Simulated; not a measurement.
# Zn4S6Ge2, a composed functional: a self-consistent calculation at fixed positions

Program: an electronic-structure code (development build), plane waves with its own PAW datasets. The cell is a known structure type with other elements put in, then strained and with its atoms displaced. It was generated, and needn't be a real material.

## Input

Lengths are in Å, energies in eV and positions fractional. Keys for the starting density, mixing and convergence are left out.

```yaml
crystal:
  lattice:
    - [5.857253, 3.632684, -0.050077]
    - [5.647163, -3.282752, 0.049437]
    - [0.000344, 0.089181, -6.026876]
  atoms:
    - { symbol: Zn, position: [0.99532, 0.317121, 0.018912] }
    - { symbol: Zn, position: [0.962305, 0.698453, 0.508471] }
    - { symbol: Zn, position: [0.674313, 0.006174, 0.040313] }
    - { symbol: Zn, position: [0.306649, 0.006906, 0.520954] }
    - { symbol: S, position: [0.327524, 0.665771, 0.719103] }
    - { symbol: S, position: [0.697665, 0.30021, 0.184495] }
    - { symbol: S, position: [0.947707, 0.333798, 0.58038] }
    - { symbol: S, position: [0.062066, 0.63887, 0.101191] }
    - { symbol: S, position: [0.667456, 0.041109, 0.565218] }
    - { symbol: S, position: [0.345722, 0.916734, 0.075536] }
    - { symbol: Ge, position: [0.403779, 0.57349, 0.010986] }
    - { symbol: Ge, position: [0.58718, 0.398419, 0.517525] }
kpoints:
  mp_grid: { grid: [3, 3, 3], shift: [0.5, 0.5, 0.5] }
magnetization:
  spin_polarized: false
scf:
  occupations: { method: fermi_dirac }
  lower_state_search: "off"
hamiltonian:
  pseudopotentials: { kind: paw }
  xc: { exchange: { pbe: 0.42, slater: 0.58 }, correlation: pbesol }
basis:
  ecutwfc: 420
```

## Result

- Free energy: -26774.9331 eV per cell, -2231.2444 eV per atom (its zero depends on the PAW datasets)
- Energy extrapolated to zero smearing: -26774.8495 eV per cell
- Valence electrons: 112
- k-points at the start of the run: 14
- Spin: not polarised

Electrons near each atom are the smooth valence density's integral over a sphere (radii in Å: Zn 1.40, S 1.32, Ge 1.40). The spheres may overlap, only waves up to 11 Å⁻¹ are summed, and the values aren't ionic charges.

| Atom | Electrons |
|---|---|
| Zn 1 | 11.18 |
| Zn 2 | 11.23 |
| Zn 3 | 11.21 |
| Zn 4 | 11.09 |
| S 5 | 5.95 |
| S 6 | 5.71 |
| S 7 | 5.29 |
| S 8 | 5.34 |
| S 9 | 5.44 |
| S 10 | 5.39 |
| Ge 11 | 14.11 |
| Ge 12 | 13.65 |

Long-wave Fourier components of the smooth valence density, as its integral over the cell times exp(-iG·r), in electrons:

| h k l | d, Å | Re | Im |
|---|---|---|---|
| 1 0 0 | 6.083 | -8.20 | 1.96 |
| 0 0 1 | 6.025 | 0.25 | -1.97 |
| 0 1 0 | 5.765 | -7.92 | -2.05 |
| 1 1 0 | 5.744 | 11.6 | 1.84 |
| 1 0 1 | 4.335 | 3.63 | -4.25 |
| 1 0 -1 | 4.228 | -5.76 | -1.79 |
| 0 1 -1 | 4.218 | -0.52 | 1.13 |
| 1 1 -1 | 4.160 | -0.13 | -1.16 |
| 1 1 1 | 4.155 | 4.95 | 1.79 |
| 0 1 1 | 4.114 | -5.45 | -1.90 |
| 1 -1 0 | 3.452 | -17.7 | 0.30 |
| 2 1 0 | 3.439 | -45.0 | -5.63 |
| 1 2 0 | 3.266 | -40.8 | -4.44 |
| 2 0 0 | 3.041 | 10.7 | 4.03 |

This state isn't known to be the ground state.
